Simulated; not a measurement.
# Hg2Se6La2Cs2, a composed functional: a self-consistent calculation at fixed positions

Program: an electronic-structure code (development build), plane waves with its own PAW datasets. The cell is a crystal's, with a point defect. It was generated, and needn't be a real material.

## Input

Lengths are in Å, energies in eV and positions fractional. Keys for the starting density, mixing and convergence are left out.

```yaml
crystal:
  lattice:
    - [4.371226, 0.017323, -0.013629]
    - [2.154653, -7.813865, 0.053371]
    - [0.035326, 0.087288, -11.318801]
  atoms:
    - { symbol: Hg, position: [0.444227, 0.081713, 0.748625] }
    - { symbol: Hg, position: [0.546797, 0.930642, 0.245943] }
    - { symbol: Se, position: [0.97092, 0.99522, 0.99063] }
    - { symbol: La, position: [0.99495, 0.000634, 0.483877] }
    - { symbol: Cs, position: [0.712633, 0.522327, 0.76097] }
    - { symbol: Cs, position: [0.247035, 0.492677, 0.267694] }
    - { symbol: Se, position: [0.309749, 0.252775, 0.944084] }
    - { symbol: Se, position: [0.65533, 0.754009, 0.429261] }
    - { symbol: La, position: [0.635373, 0.750228, 0.056326] }
    - { symbol: Se, position: [0.41357, 0.251781, 0.559222] }
    - { symbol: Se, position: [0.069985, 0.871853, 0.741112] }
    - { symbol: Se, position: [0.988499, 0.126404, 0.249249] }
kpoints:
  mp_grid: { grid: [4, 3, 2], shift: [0.0, 0.0, 0.5] }
magnetization:
  spin_polarized: false
scf:
  occupations: { method: fermi_dirac, width: 0.0121 }
  lower_state_search: "off"
hamiltonian:
  pseudopotentials: { kind: paw }
  xc: { exchange: rpw86, correlation: lyp }
basis:
  ecutwfc: 420
```

## Result

- Free energy: -84826.1487 eV per cell, -7068.8457 eV per atom (its zero depends on the PAW datasets)
- Energy extrapolated to zero smearing: -84826.1458 eV per cell
- Valence electrons: 176
- k-points at the start of the run: 12
- Spin: not polarised

Electrons near each atom are the smooth valence density's integral over a sphere (radii in Å: Hg 1.40, Se 1.40, La 1.40, Cs 1.40). The spheres may overlap, only waves up to 11 Å⁻¹ are summed, and the values aren't ionic charges.

| Atom | Electrons |
|---|---|
| Hg 1 | 18.68 |
| Hg 2 | 18.95 |
| Se 3 | 14.89 |
| La 4 | 8.24 |
| Cs 5 | 6.68 |
| Cs 6 | 6.68 |
| Se 7 | 14.92 |
| Se 8 | 15.17 |
| La 9 | 8.35 |
| Se 10 | 15.11 |
| Se 11 | 15.00 |
| Se 12 | 15.10 |

Long-wave Fourier components of the smooth valence density, as its integral over the cell times exp(-iG·r), in electrons:

| h k l | d, Å | Re | Im |
|---|---|---|---|
| 0 0 1 | 11.318 | 0.14 | 0.83 |
| 0 1 0 | 7.822 | 63.2 | -6.13 |
| 0 1 -1 | 6.481 | -7.76 | -4.09 |
| 0 1 1 | 6.389 | 19.5 | -6.51 |
| 0 0 2 | 5.659 | -17.0 | 8.12 |
| 0 1 -2 | 4.619 | -11.5 | -4.64 |
| 0 1 2 | 4.552 | -22.2 | -6.83 |
| 1 0 0 | 4.218 | -14.0 | -6.38 |
| 1 1 0 | 4.201 | -23.9 | 4.53 |
| 1 0 1 | 3.966 | 33.5 | -10.1 |
| 1 1 1 | 3.941 | -12.2 | 1.38 |
| 1 0 -1 | 3.940 | -4.95 | -3.93 |
| 1 1 -1 | 3.936 | 24.7 | -4.60 |
| 0 2 0 | 3.911 | -0.19 | 0.29 |

This state isn't known to be the ground state.
